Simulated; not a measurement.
# SmB6, r2SCAN: a self-consistent calculation at fixed positions

Program: an electronic-structure code (development build), plane waves with its own PAW datasets. The cell is strained, with displaced atoms. It was generated, and needn't be a real material.

## Input

Lengths are in Å, energies in eV and positions fractional. Keys for the starting density, mixing and convergence are left out.

```yaml
crystal:
  lattice:
    - [4.150602, 0.030954, -0.119293]
    - [0.030954, 4.188943, -0.041237]
    - [-0.119293, -0.041237, 4.037002]
  atoms:
    - { symbol: Sm, position: [0.504608, 0.483592, 0.506365] }
    - { symbol: B, position: [0.990971, 0.997771, 0.271783] }
    - { symbol: B, position: [0.993712, 0.010363, 0.689704] }
    - { symbol: B, position: [0.293373, 0.009821, 0.995611] }
    - { symbol: B, position: [0.679392, 0.999802, 0.014283] }
    - { symbol: B, position: [0.003349, 0.304318, 0.994624] }
    - { symbol: B, position: [1.9e-05, 0.716494, 0.989194] }
kpoints:
  mp_grid: { grid: [4, 4, 5], shift: [0.0, 0.5, 0.0] }
magnetization:
  spin_polarized: false
scf:
  occupations: { method: methfessel_paxton, width: 0.1781 }
  lower_state_search: standard
hamiltonian:
  pseudopotentials: { kind: paw }
  xc: r2scan
basis:
  ecutwfc: 500
```

## Result

- Free energy: -9195.8226 eV per cell, -1313.6889 eV per atom (its zero depends on the PAW datasets)
- Energy extrapolated to zero smearing: -9195.8259 eV per cell
- Valence electrons: 34
- k-points at the start of the run: 40
- Spin: not polarised

Electrons near each atom are the smooth valence density's integral over a sphere (radii in Å: Sm 1.40, B 1.15). The spheres may overlap, only waves up to 11 Å⁻¹ are summed, and the values aren't ionic charges.

| Atom | Electrons |
|---|---|
| Sm 1 | 13.66 |
| B 2 | 3.89 |
| B 3 | 3.58 |
| B 4 | 3.77 |
| B 5 | 3.60 |
| B 6 | 3.56 |
| B 7 | 3.66 |

Long-wave Fourier components of the smooth valence density, as the integral over the cell of the density times exp(-iG·r), in electrons:

| h k l | d, Å | Re | Im |
|---|---|---|---|
| 0 1 0 | 4.188 | -4.01 | -1.33 |
| 1 0 0 | 4.145 | -4.36 | 0.35 |
| 0 0 1 | 4.031 | -4.00 | 0.39 |
| 1 0 -1 | 2.978 | 9.56 | -0.16 |
| 1 1 0 | 2.967 | 9.53 | 0.71 |
| 0 1 -1 | 2.933 | 9.65 | 1.48 |
| 1 -1 0 | 2.926 | 9.54 | -1.09 |
| 0 1 1 | 2.877 | 9.60 | 0.28 |
| 1 0 1 | 2.810 | 9.23 | -0.66 |
| 1 1 -1 | 2.455 | -9.11 | -0.71 |
| 1 -1 -1 | 2.399 | -8.51 | 0.54 |
| 1 -1 1 | 2.338 | -7.89 | 0.86 |
| 1 1 1 | 2.329 | -8.00 | -0.32 |
| 0 2 0 | 2.094 | 6.92 | 1.14 |

This state isn't known to be the ground state. Spin polarisation was switched off, and a magnetic state may lie much lower.
